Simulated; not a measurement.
# Pt7Sb4Hg3, PBE: a self-consistent calculation at fixed positions

Program: an electronic-structure code (development build), plane waves with its own PAW datasets. The cell is a known structure type with other elements put in, then strained and with its atoms displaced. It was generated, and needn't be a real material.

## Input

Lengths are in Å, energies in eV and positions fractional. Keys for the starting density, mixing and convergence are left out.

```yaml
crystal:
  lattice:
    - [0.018385, 4.303748, 0.008647]
    - [8.261502, -2.116587, -0.0507]
    - [-1.698627, 2.128103, -8.013403]
  atoms:
    - { symbol: Pt, position: [0.019587, 0.719469, 0.714049] }
    - { symbol: Pt, position: [0.967219, 0.290613, 0.357177] }
    - { symbol: Sb, position: [0.103498, 0.309391, 0.981046] }
    - { symbol: Sb, position: [0.828165, 0.693841, 0.038089] }
    - { symbol: Pt, position: [0.352235, 0.600943, 0.828982] }
    - { symbol: Pt, position: [0.62842, 0.444737, 0.156252] }
    - { symbol: Hg, position: [0.156108, 0.658106, 0.313969] }
    - { symbol: Hg, position: [0.822546, 0.326546, 0.679924] }
    - { symbol: Pt, position: [0.425875, 0.535275, 0.518281] }
    - { symbol: Hg, position: [0.439157, 0.999636, 0.011283] }
    - { symbol: Sb, position: [0.356459, 0.10129, 0.360809] }
    - { symbol: Sb, position: [0.602067, 0.902625, 0.601856] }
    - { symbol: Pt, position: [0.158185, 0.055629, 0.726221] }
    - { symbol: Pt, position: [0.79922, 0.93801, 0.268051] }
kpoints:
  mp_grid: { grid: [5, 3, 3], shift: [0.0, 0.5, 0.5] }
magnetization:
  spin_polarized: false
scf:
  occupations: { method: fermi_dirac }
  lower_state_search: "off"
hamiltonian:
  pseudopotentials: { kind: paw }
  xc: pbe
basis:
  ecutwfc: 420
```

## Result

- Free energy: -155037.9770 eV per cell, -11074.1412 eV per atom (its zero depends on the PAW datasets)
- Energy extrapolated to zero smearing: -155037.8475 eV per cell
- Valence electrons: 246
- k-points at the start of the run: 23
- Spin: not polarised

Electrons near each atom are the smooth valence density's integral over a sphere (radii in Å: Pt 1.40, Sb 1.40, Hg 1.40). The spheres may overlap, only waves up to 11 Å⁻¹ are summed, and the values aren't ionic charges.

| Atom | Electrons |
|---|---|
| Pt 1 | 17.15 |
| Pt 2 | 16.99 |
| Sb 3 | 13.11 |
| Sb 4 | 13.39 |
| Pt 5 | 17.17 |
| Pt 6 | 17.09 |
| Hg 7 | 18.56 |
| Hg 8 | 18.57 |
| Pt 9 | 16.96 |
| Hg 10 | 18.56 |
| Sb 11 | 13.27 |
| Sb 12 | 13.21 |
| Pt 13 | 17.09 |
| Pt 14 | 17.22 |

Long-wave Fourier components of the smooth valence density, as its integral over the cell times exp(-iG·r), in electrons:

| h k l | d, Å | Re | Im |
|---|---|---|---|
| 0 1 0 | 8.099 | -9.38 | 7.69 |
| 0 0 1 | 8.027 | -7.41 | 0.31 |
| 0 1 -1 | 6.385 | 8.28 | 5.20 |
| 0 1 1 | 5.198 | -5.36 | 2.66 |
| 1 0 0 | 4.090 | 8.05 | -8.16 |
| 1 -1 1 | 4.067 | 5.40 | -20.3 |
| 0 2 0 | 4.049 | 13.3 | -8.92 |
| 0 0 2 | 4.014 | -24.2 | -3.00 |
| 1 0 1 | 3.979 | 8.93 | 5.85 |
| 1 -1 0 | 3.973 | -12.7 | 6.67 |
| 0 2 -1 | 3.952 | -2.97 | 9.20 |
| 0 1 -2 | 3.927 | -9.41 | -7.96 |
| 1 1 0 | 3.396 | -1.82 | -8.26 |
| 1 0 -1 | 3.381 | -17.4 | -2.32 |

This state isn't known to be the ground state.
